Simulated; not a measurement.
# O12Pt4Ni2Mn2, PBE +U: a self-consistent calculation at fixed positions

Program: an electronic-structure code (development build), plane waves with its own PAW datasets. The cell is a known structure type with other elements put in, at an estimated volume. It was generated, and needn't be a real material.

## Input

Lengths are in Å, energies in eV and positions fractional. Keys for the starting density, mixing and convergence are left out.

```yaml
crystal:
  lattice:
    - [3.59591359, 3.59591359, 7.19182719]
    - [7.19182719, 3.59591359, 3.59591359]
    - [3.59591359, 7.19182719, 3.59591359]
  atoms:
    - { symbol: O, position: [0.368, 0.896, 0.368] }
    - { symbol: O, position: [0.868, 0.396, 0.868] }
    - { symbol: O, position: [0.368, 0.368, 0.896] }
    - { symbol: O, position: [0.868, 0.868, 0.396] }
    - { symbol: O, position: [0.132, 0.604, 0.132] }
    - { symbol: O, position: [0.632, 0.104, 0.632] }
    - { symbol: O, position: [0.132, 0.132, 0.604] }
    - { symbol: O, position: [0.632, 0.632, 0.104] }
    - { symbol: O, position: [0.396, 0.868, 0.868] }
    - { symbol: O, position: [0.896, 0.368, 0.368] }
    - { symbol: O, position: [0.104, 0.632, 0.632] }
    - { symbol: O, position: [0.604, 0.132, 0.132] }
    - { symbol: Pt, position: [0.125, 0.125, 0.125] }
    - { symbol: Pt, position: [0.625, 0.625, 0.625] }
    - { symbol: Pt, position: [0.375, 0.375, 0.375] }
    - { symbol: Pt, position: [0.875, 0.875, 0.875] }
    - { symbol: Ni, position: [0.25, 0.25, 0.25] }
    - { symbol: Ni, position: [0.75, 0.75, 0.75] }
    - { symbol: Mn, position: [0.0, 0.0, 0.0] }
    - { symbol: Mn, position: [0.5, 0.5, 0.5] }
kpoints:
  mp_grid: { grid: [4, 4, 4], shift: [0.0, 0.0, 0.0] }
magnetization:
  spin_polarized: true
scf:
  occupations: { method: gaussian, width: 0.0141 }
hamiltonian:
  pseudopotentials: { kind: paw }
  xc: pbe
  hubbard:
    projectors: all-electron-ortho-atomic
    sites:
      - { species: Mn, l: d, u_eff: 4.1 }
      - { species: Ni, l: d, u_eff: 1.38 }
basis:
  ecutwfc: 420
```

## Result

- Free energy: -76337.0831 eV per cell, -3816.8542 eV per atom (its zero depends on the PAW datasets)
- Energy extrapolated to zero smearing: -76337.0825 eV per cell
- Valence electrons: 210
- k-points at the start of the run: 13
- Spin: collinear

Electrons near each atom are the smooth valence density's integral over a sphere (radii in Å: O 0.95, Pt 1.40, Ni 1.38, Mn 1.40). The spheres may overlap, only waves up to 11 Å⁻¹ are summed, and the values aren't ionic charges. The spin moments are the program's own, from other spheres that don't overlap.

| Atom | Electrons | Spin moment, μB |
|---|---|---|
| O 1 | 5.73 | 0.12 |
| O 2 | 5.73 | 0.12 |
| O 3 | 5.73 | 0.12 |
| O 4 | 5.73 | 0.12 |
| O 5 | 5.73 | 0.12 |
| O 6 | 5.73 | 0.12 |
| O 7 | 5.73 | 0.12 |
| O 8 | 5.73 | 0.12 |
| O 9 | 5.73 | 0.12 |
| O 10 | 5.73 | 0.12 |
| O 11 | 5.73 | 0.12 |
| O 12 | 5.73 | 0.12 |
| Pt 13 | 16.54 | 0.55 |
| Pt 14 | 16.54 | 0.55 |
| Pt 15 | 16.54 | 0.55 |
| Pt 16 | 16.54 | 0.55 |
| Ni 17 | 21.73 | 0.48 |
| Ni 18 | 21.73 | 0.48 |
| Mn 19 | 15.78 | 3.24 |
| Mn 20 | 15.78 | 3.24 |

Long-wave Fourier components of the smooth valence density, as its integral over the cell times exp(-iG·r), in electrons:

| h k l | d, Å | Re | Im |
|---|---|---|---|
| 1 0 1 | 4.152 | -11.7 | 0.00 |
| 0 1 1 | 4.152 | -11.7 | 0.00 |
| 1 1 0 | 4.152 | -11.7 | 0.00 |
| 2 2 2 | 4.152 | -11.7 | 0.00 |
| 1 1 2 | 3.596 | 21.3 | 0.00 |
| 2 1 1 | 3.596 | 21.3 | 0.00 |
| 1 2 1 | 3.596 | 21.3 | 0.00 |
| 0 1 -1 | 2.543 | 64.0 | 0.00 |
| 1 -1 0 | 2.543 | 64.0 | 0.00 |
| 1 0 -1 | 2.543 | 64.0 | 0.00 |
| 2 3 3 | 2.543 | 64.1 | 0.00 |
| 3 2 3 | 2.543 | 64.1 | 0.00 |
| 3 3 2 | 2.543 | 64.1 | 0.00 |
| 0 0 2 | 2.168 | -4.86 | 0.00 |

This state isn't known to be the ground state.
